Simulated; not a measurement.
# GeBi, a composed functional: a self-consistent calculation at fixed positions

Program: an electronic-structure code (development build), plane waves with its own PAW datasets. The cell is a known structure type with other elements put in, at an estimated volume. It was generated, and needn't be a real material.

## Input

Lengths are in Å, energies in eV and positions fractional. Keys for the starting density, mixing and convergence are left out.

```yaml
crystal:
  lattice:
    - [2.047009, 3.545518, 0.0]
    - [-2.047009, 3.545518, 0.0]
    - [0.0, -2.363679, 3.673815]
  atoms:
    - { symbol: Ge, position: [0.0, 0.0, 0.0] }
    - { symbol: Bi, position: [0.5, 0.5, 0.5] }
kpoints:
  mp_grid: { grid: [3, 3, 3], shift: [0, 0, 0] }
magnetization:
  spin_polarized: false
scf:
  occupations: { method: fermi_dirac }
hamiltonian:
  pseudopotentials: { kind: paw }
  xc:
    exchange: hjs_pbesol
    correlation: pbesol
    exx: { coeff: 0.333, omega: 0.195 }
basis:
  ecutwfc: 420
```

## Result

The hybrid ran on the mesh above. Its free energy and density were then corrected to a 5×5×5 mesh, by adding the change that a PBEsol run showed between the two meshes.

- Free energy: -16569.5721 eV per cell, -8284.7860 eV per atom (its zero depends on the PAW datasets)
- Valence electrons: 29
- k-points at the start of the run: 6
- Spin: not polarised

Electrons near each atom are the smooth valence density's integral over a sphere (radii in Å: Ge 1.40, Bi 1.40). The spheres may overlap, only waves up to 11 Å⁻¹ are summed, and the values aren't ionic charges.

| Atom | Electrons |
|---|---|
| Ge 1 | 12.68 |
| Bi 2 | 12.78 |

Long-wave Fourier components of the smooth valence density, as its integral over the cell times exp(-iG·r), in electrons:

| h k l | d, Å | Re | Im |
|---|---|---|---|
| 0 0 1 | 3.674 | 1.16 | 0.00 |
| 0 1 0 | 3.375 | 1.40 | 0.00 |
| 1 1 -1 | 3.375 | 1.40 | 0.00 |
| 1 0 0 | 3.375 | 1.40 | 0.00 |
| 0 1 -1 | 2.982 | 17.4 | 0.00 |
| 1 0 -1 | 2.982 | 17.4 | 0.00 |
| 1 1 0 | 2.982 | 17.4 | 0.00 |
| 1 1 -2 | 2.176 | 12.8 | 0.00 |
| 0 1 1 | 2.176 | 12.8 | 0.00 |
| 1 0 1 | 2.176 | 12.8 | 0.00 |
| 1 2 -1 | 2.047 | 12.0 | 0.00 |
| 1 -1 0 | 2.047 | 12.0 | 0.00 |
| 2 1 -1 | 2.047 | 12.0 | 0.00 |
| 0 1 -2 | 1.872 | 3.05 | 0.00 |

This state isn't known to be the ground state.
